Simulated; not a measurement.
# TmOs2Ru2, a composed functional: a self-consistent calculation at fixed positions

Program: an electronic-structure code (development build), plane waves with its own PAW datasets. The cell is a known structure type with other elements put in, at an estimated volume. It was generated, and needn't be a real material.

## Input

Lengths are in Å, energies in eV and positions fractional. Keys for the starting density, mixing and convergence are left out.

```yaml
crystal:
  lattice:
    - [0.0, 4.077825, 0.0]
    - [4.077825, 0.0, 0.0]
    - [2.038912, 2.038912, -4.753742]
  atoms:
    - { symbol: Tm, position: [0.0, 0.0, 0.0] }
    - { symbol: Os, position: [0.75, 0.25, 0.5] }
    - { symbol: Os, position: [0.25, 0.75, 0.5] }
    - { symbol: Ru, position: [0.375, 0.375, 0.25] }
    - { symbol: Ru, position: [0.625, 0.625, 0.75] }
kpoints:
  mp_grid: { grid: [3, 3, 2], shift: [0, 0, 0] }
magnetization:
  spin_polarized: false
scf:
  occupations: { method: cold, width: 0.0472 }
hamiltonian:
  pseudopotentials: { kind: paw }
  xc: { exchange: pbe, correlation: pbe, exx: { coeff: 0.123 } }
basis:
  ecutwfc: 420
```

## Result

The hybrid ran on the mesh above. Its free energy and density were then corrected to a 5×5×4 mesh, by adding the change that a PBE run showed between the two meshes.

- Free energy: -47432.0513 eV per cell, -9486.4103 eV per atom (its zero depends on the PAW datasets)
- Valence electrons: 87
- Spin: not polarised

Electrons near each atom are the smooth valence density's integral over a sphere (radii in Å: Tm 1.40, Os 1.40, Ru 1.40). The spheres may overlap, only waves up to 11 Å⁻¹ are summed, and the values aren't ionic charges.

| Atom | Electrons |
|---|---|
| Tm 1 | 20.97 |
| Os 2 | 15.50 |
| Os 3 | 15.50 |
| Ru 4 | 16.11 |
| Ru 5 | 16.11 |

Long-wave Fourier components of the smooth valence density, as its integral over the cell times exp(-iG·r), in electrons:

| h k l | d, Å | Re | Im |
|---|---|---|---|
| 0 0 1 | 4.754 | -5.82 | 0.00 |
| 0 1 0 | 3.748 | 1.50 | 0.00 |
| 1 0 0 | 3.748 | 1.50 | 0.00 |
| 0 1 1 | 3.748 | 1.50 | 0.00 |
| 1 0 1 | 3.748 | 1.50 | 0.00 |
| 1 1 1 | 2.884 | 16.5 | 0.00 |
| 1 -1 0 | 2.884 | 16.5 | 0.00 |
| 0 1 2 | 2.502 | 25.3 | 0.00 |
| 1 0 2 | 2.502 | 25.3 | 0.00 |
| 0 1 -1 | 2.502 | 25.3 | 0.00 |
| 1 0 -1 | 2.502 | 25.3 | 0.00 |
| 1 1 0 | 2.465 | 28.1 | 0.00 |
| 1 1 2 | 2.465 | 28.1 | 0.00 |
| 1 -1 1 | 2.465 | 28.1 | 0.00 |

This state isn't known to be the ground state.
